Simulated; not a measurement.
# In4S8Ni2, PBE: a self-consistent calculation at fixed positions

Program: an electronic-structure code (development build), plane waves with its own PAW datasets. The cell is a crystal's, with a point defect. It was generated, and needn't be a real material.

## Input

Lengths are in Å, energies in eV and positions fractional. Keys for the starting density, mixing and convergence are left out.

```yaml
crystal:
  lattice:
    - [0.000888, 5.192146, 5.192735]
    - [5.192528, -0.000143, 5.193766]
    - [5.191294, 5.191942, 0.001092]
  atoms:
    - { symbol: In, position: [0.605776, 0.638015, 0.594387] }
    - { symbol: In, position: [0.11026, 0.651534, 0.609485] }
    - { symbol: In, position: [0.667537, 0.61255, 0.091371] }
    - { symbol: S, position: [0.591994, 0.129491, 0.657743] }
    - { symbol: Ni, position: [0.974552, 0.023037, 0.993712] }
    - { symbol: Ni, position: [0.239788, 0.239827, 0.282804] }
    - { symbol: S, position: [0.396675, 0.36929, 0.369008] }
    - { symbol: S, position: [0.397026, 0.866181, 0.903499] }
    - { symbol: In, position: [0.423648, 0.395735, 0.822619] }
    - { symbol: S, position: [0.850534, 0.427264, 0.857066] }
    - { symbol: S, position: [0.843544, 0.368744, 0.4086] }
    - { symbol: S, position: [0.876891, 0.861115, 0.832574] }
    - { symbol: S, position: [0.396649, 0.850597, 0.377398] }
    - { symbol: S, position: [0.864802, 0.862057, 0.420985] }
kpoints:
  mp_grid: { grid: [3, 3, 3], shift: [0.0, 0.0, 0.0] }
magnetization:
  spin_polarized: false
scf:
  occupations: { method: fermi_dirac }
  lower_state_search: "off"
hamiltonian:
  pseudopotentials: { kind: paw }
  xc: pbe
basis:
  ecutwfc: 420
```

## Result

- Free energy: -41281.5335 eV per cell, -2948.6810 eV per atom (its zero depends on the PAW datasets)
- Energy extrapolated to zero smearing: -41281.3444 eV per cell
- Valence electrons: 136
- k-points at the start of the run: 14
- Spin: not polarised

Electrons near each atom are the smooth valence density's integral over a sphere (radii in Å: In 1.40, S 1.32, Ni 1.38). The spheres may overlap, only waves up to 11 Å⁻¹ are summed, and the values aren't ionic charges.

| Atom | Electrons |
|---|---|
| In 1 | 12.10 |
| In 2 | 11.93 |
| In 3 | 11.86 |
| S 4 | 5.34 |
| Ni 5 | 17.11 |
| Ni 6 | 17.45 |
| S 7 | 5.27 |
| S 8 | 5.31 |
| In 9 | 11.92 |
| S 10 | 5.58 |
| S 11 | 5.39 |
| S 12 | 5.53 |
| S 13 | 5.55 |
| S 14 | 5.44 |

Long-wave Fourier components of the smooth valence density, as its integral over the cell times exp(-iG·r), in electrons:

| h k l | d, Å | Re | Im |
|---|---|---|---|
| 0 1 0 | 5.996 | -8.41 | 1.09 |
| 1 1 1 | 5.996 | -1.41 | 9.60 |
| 1 0 0 | 5.995 | -1.29 | -0.88 |
| 0 0 1 | 5.994 | 1.27 | 4.26 |
| 1 1 0 | 5.193 | 2.42 | -2.67 |
| 1 0 1 | 5.192 | -1.80 | 5.83 |
| 0 1 1 | 5.191 | -1.27 | -11.9 |
| 1 2 1 | 3.672 | 40.4 | -6.44 |
| 2 1 1 | 3.672 | 29.3 | -6.51 |
| 0 1 -1 | 3.672 | 29.5 | 1.79 |
| 1 -1 0 | 3.671 | 39.7 | -2.85 |
| 1 1 2 | 3.671 | 19.7 | -12.5 |
| 1 0 -1 | 3.671 | 20.7 | 11.2 |
| 1 2 0 | 3.132 | 17.7 | 13.9 |

This state isn't known to be the ground state.
